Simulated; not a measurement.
# SnNiTi, PBE: a self-consistent calculation at fixed positions

Program: an electronic-structure code (development build), plane waves with its own PAW datasets. The cell is a known structure type with other elements put in, at an estimated volume. It was generated, and needn't be a real material.

## Input

Lengths are in Å, energies in eV and positions fractional. Keys for the starting density, mixing and convergence are left out.

```yaml
crystal:
  lattice:
    - [0.0, 2.99927872, 2.99927872]
    - [2.99927872, 0.0, 2.99927872]
    - [2.99927872, 2.99927872, 0.0]
  atoms:
    - { symbol: Sn, position: [0.25, 0.25, 0.25] }
    - { symbol: Ni, position: [0.5, 0.5, 0.5] }
    - { symbol: Ti, position: [0.0, 0.0, 0.0] }
kpoints:
  mp_grid: { grid: [5, 5, 5], shift: [0.0, 0.0, 0.0] }
magnetization:
  spin_polarized: false
scf:
  occupations: { method: fermi_dirac, width: 0.0267 }
  lower_state_search: "off"
hamiltonian:
  pseudopotentials: { kind: paw }
  xc: pbe
basis:
  ecutwfc: 420
```

## Result

- Free energy: -14363.0991 eV per cell, -4787.6997 eV per atom (its zero depends on the PAW datasets)
- Energy extrapolated to zero smearing: -14363.0976 eV per cell
- Valence electrons: 44
- k-points at the start of the run: 10
- Spin: not polarised

Electrons near each atom are the smooth valence density's integral over a sphere (radii in Å: Sn 1.40, Ni 1.38, Ti 1.40). The spheres may overlap, only waves up to 11 Å⁻¹ are summed, and the values aren't ionic charges.

| Atom | Electrons |
|---|---|
| Sn 1 | 12.82 |
| Ni 2 | 17.69 |
| Ti 3 | 10.92 |

Long-wave Fourier components of the smooth valence density, as its integral over the cell times exp(-iG·r), in electrons:

| h k l | d, Å | Re | Im |
|---|---|---|---|
| 0 1 0 | 3.463 | -6.47 | -9.13 |
| 1 0 0 | 3.463 | -6.47 | -9.13 |
| 0 0 1 | 3.463 | -6.47 | -9.13 |
| 1 1 1 | 3.463 | -6.47 | 9.13 |
| 0 1 1 | 2.999 | 12.7 | 0.00 |
| 1 0 1 | 2.999 | 12.7 | 0.00 |
| 1 1 0 | 2.999 | 12.7 | 0.00 |
| 1 -1 0 | 2.121 | 21.8 | 0.00 |
| 0 1 -1 | 2.121 | 21.8 | 0.00 |
| 1 0 -1 | 2.121 | 21.8 | 0.00 |
| 1 2 1 | 2.121 | 21.8 | 0.00 |
| 2 1 1 | 2.121 | 21.8 | 0.00 |
| 1 1 2 | 2.121 | 21.8 | 0.00 |
| 0 1 2 | 1.809 | -5.32 | 4.42 |

This state isn't known to be the ground state.
